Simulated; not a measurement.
# O6Se2Sc6N2, PBE: a self-consistent calculation at fixed positions

Program: an electronic-structure code (development build), plane waves with its own PAW datasets. The cell is a known structure type with other elements put in, at an estimated volume. It was generated, and needn't be a real material.

## Input

Lengths are in Å, energies in eV and positions fractional. Keys for the starting density, mixing and convergence are left out.

```yaml
crystal:
  lattice:
    - [4.19384, 2.421316, 3.757377]
    - [-4.19384, 2.421316, 3.757377]
    - [0.0, -4.842631, 3.757377]
  atoms:
    - { symbol: O, position: [0.1848, 0.1373, 0.8483] }
    - { symbol: O, position: [0.8483, 0.1848, 0.1373] }
    - { symbol: O, position: [0.1373, 0.8483, 0.1848] }
    - { symbol: O, position: [0.3483, 0.6373, 0.6848] }
    - { symbol: O, position: [0.6373, 0.6848, 0.3483] }
    - { symbol: O, position: [0.6848, 0.3483, 0.6373] }
    - { symbol: Se, position: [0.0, 0.0, 0.0] }
    - { symbol: Se, position: [0.5, 0.5, 0.5] }
    - { symbol: Sc, position: [0.9859, 0.8343, 0.5198] }
    - { symbol: Sc, position: [0.5198, 0.9859, 0.8343] }
    - { symbol: Sc, position: [0.8343, 0.5198, 0.9859] }
    - { symbol: Sc, position: [0.0198, 0.3343, 0.4859] }
    - { symbol: Sc, position: [0.3343, 0.4859, 0.0198] }
    - { symbol: Sc, position: [0.4859, 0.0198, 0.3343] }
    - { symbol: "N", position: [0.8523, 0.8523, 0.8523] }
    - { symbol: "N", position: [0.3523, 0.3523, 0.3523] }
kpoints:
  mp_grid: { grid: [3, 3, 3], shift: [0.5, 0.5, 0.5] }
magnetization:
  spin_polarized: false
scf:
  occupations: { method: methfessel_paxton, width: 0.0179 }
  lower_state_search: "off"
hamiltonian:
  pseudopotentials: { kind: paw }
  xc: pbe
basis:
  ecutwfc: 420
```

## Result

- Free energy: -27918.8304 eV per cell, -1744.9269 eV per atom (its zero depends on the PAW datasets)
- Energy extrapolated to zero smearing: -27918.8304 eV per cell
- Valence electrons: 144
- k-points at the start of the run: 6
- Spin: not polarised

Electrons near each atom are the smooth valence density's integral over a sphere (radii in Å: O 0.95, Se 1.40, Sc 1.40, N 1.02). The spheres may overlap, only waves up to 11 Å⁻¹ are summed, and the values aren't ionic charges.

| Atom | Electrons |
|---|---|
| O 1 | 5.82 |
| O 2 | 5.82 |
| O 3 | 5.82 |
| O 4 | 5.82 |
| O 5 | 5.82 |
| O 6 | 5.82 |
| Se 7 | 18.20 |
| Se 8 | 18.20 |
| Sc 9 | 9.68 |
| Sc 10 | 9.68 |
| Sc 11 | 9.68 |
| Sc 12 | 9.68 |
| Sc 13 | 9.68 |
| Sc 14 | 9.68 |
| N 15 | 5.22 |
| N 16 | 5.22 |

Long-wave Fourier components of the smooth valence density, as its integral over the cell times exp(-iG·r), in electrons:

| h k l | d, Å | Re | Im |
|---|---|---|---|
| 0 1 1 | 4.453 | 19.6 | 0.03 |
| 1 0 1 | 4.453 | 19.6 | 0.03 |
| 1 1 0 | 4.453 | 19.6 | 0.03 |
| 1 -1 0 | 4.194 | 22.7 | 0.00 |
| 0 1 -1 | 4.194 | 22.7 | 0.00 |
| 1 0 -1 | 4.194 | 22.7 | 0.00 |
| 0 0 2 | 3.053 | 28.4 | 9.83 |
| 0 2 0 | 3.053 | 28.4 | 9.83 |
| 2 0 0 | 3.053 | 28.4 | 9.83 |
| 0 1 2 | 2.799 | -18.3 | 7.86 |
| 0 2 1 | 2.799 | 18.3 | -7.86 |
| 1 0 2 | 2.799 | 18.3 | -7.86 |
| 2 0 1 | 2.799 | -18.3 | 7.86 |
| 2 1 0 | 2.799 | 18.3 | -7.86 |

This state isn't known to be the ground state.
